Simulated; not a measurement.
# Al3Y3Te2Ni, PBE: a self-consistent calculation at fixed positions

Program: an electronic-structure code (development build), plane waves with its own PAW datasets. The cell is a known structure type with other elements put in, at an estimated volume. It was generated, and needn't be a real material.

## Input

Lengths are in Å, energies in eV and positions fractional. Keys for the starting density, mixing and convergence are left out.

```yaml
crystal:
  lattice:
    - [7.319757, 0.0, 0.0]
    - [0.0, 7.319757, 0.0]
    - [0.0, 0.0, 4.378833]
  atoms:
    - { symbol: Al, position: [0.2268, 0.0, 0.5] }
    - { symbol: Al, position: [0.7732, 0.7732, 0.5] }
    - { symbol: Al, position: [0.0, 0.2268, 0.5] }
    - { symbol: "Y", position: [0.5963, 0.0, 0.0] }
    - { symbol: "Y", position: [0.4037, 0.4037, 0.0] }
    - { symbol: "Y", position: [0.0, 0.5963, 0.0] }
    - { symbol: Te, position: [0.33333, 0.66667, 0.5] }
    - { symbol: Te, position: [0.66667, 0.33333, 0.5] }
    - { symbol: Ni, position: [0.0, 0.0, 0.0] }
kpoints:
  mp_grid: { grid: [3, 3, 4], shift: [0.0, 0.0, 0.5] }
magnetization:
  spin_polarized: false
scf:
  occupations: { method: fermi_dirac }
  lower_state_search: "off"
hamiltonian:
  pseudopotentials: { kind: paw }
  xc: pbe
basis:
  ecutwfc: 420
```

## Result

- Free energy: -32959.5180 eV per cell, -3662.1687 eV per atom (its zero depends on the PAW datasets)
- Energy extrapolated to zero smearing: -32959.4143 eV per cell
- Valence electrons: 92
- k-points at the start of the run: 8
- Spin: not polarised

Electrons near each atom are the smooth valence density's integral over a sphere (radii in Å: Al 1.40, Y 1.40, Te 1.40, Ni 1.38). The spheres may overlap, only waves up to 11 Å⁻¹ are summed, and the values aren't ionic charges.

| Atom | Electrons |
|---|---|
| Al 1 | 2.07 |
| Al 2 | 1.90 |
| Al 3 | 2.07 |
| Y 4 | 8.82 |
| Y 5 | 8.97 |
| Y 6 | 8.82 |
| Te 7 | 14.25 |
| Te 8 | 14.25 |
| Ni 9 | 17.33 |

Long-wave Fourier components of the smooth valence density, as its integral over the cell times exp(-iG·r), in electrons:

| h k l | d, Å | Re | Im |
|---|---|---|---|
| 0 1 0 | 7.320 | -0.33 | 0.01 |
| 1 0 0 | 7.320 | -0.33 | 0.01 |
| 1 1 0 | 5.176 | 30.6 | 14.1 |
| 1 -1 0 | 5.176 | 0.41 | 0.00 |
| 0 0 1 | 4.379 | 9.30 | 0.00 |
| 0 1 1 | 3.758 | 20.6 | -0.01 |
| 0 1 -1 | 3.758 | 20.6 | -0.01 |
| 1 0 1 | 3.758 | 20.6 | -0.01 |
| 1 0 -1 | 3.758 | 20.6 | -0.01 |
| 0 2 0 | 3.660 | 13.8 | -0.08 |
| 2 0 0 | 3.660 | 13.8 | -0.08 |
| 1 1 1 | 3.343 | -13.2 | 13.4 |
| 1 1 -1 | 3.343 | -13.2 | 13.4 |
| 1 -1 1 | 3.343 | 20.0 | 0.00 |

This state isn't known to be the ground state.
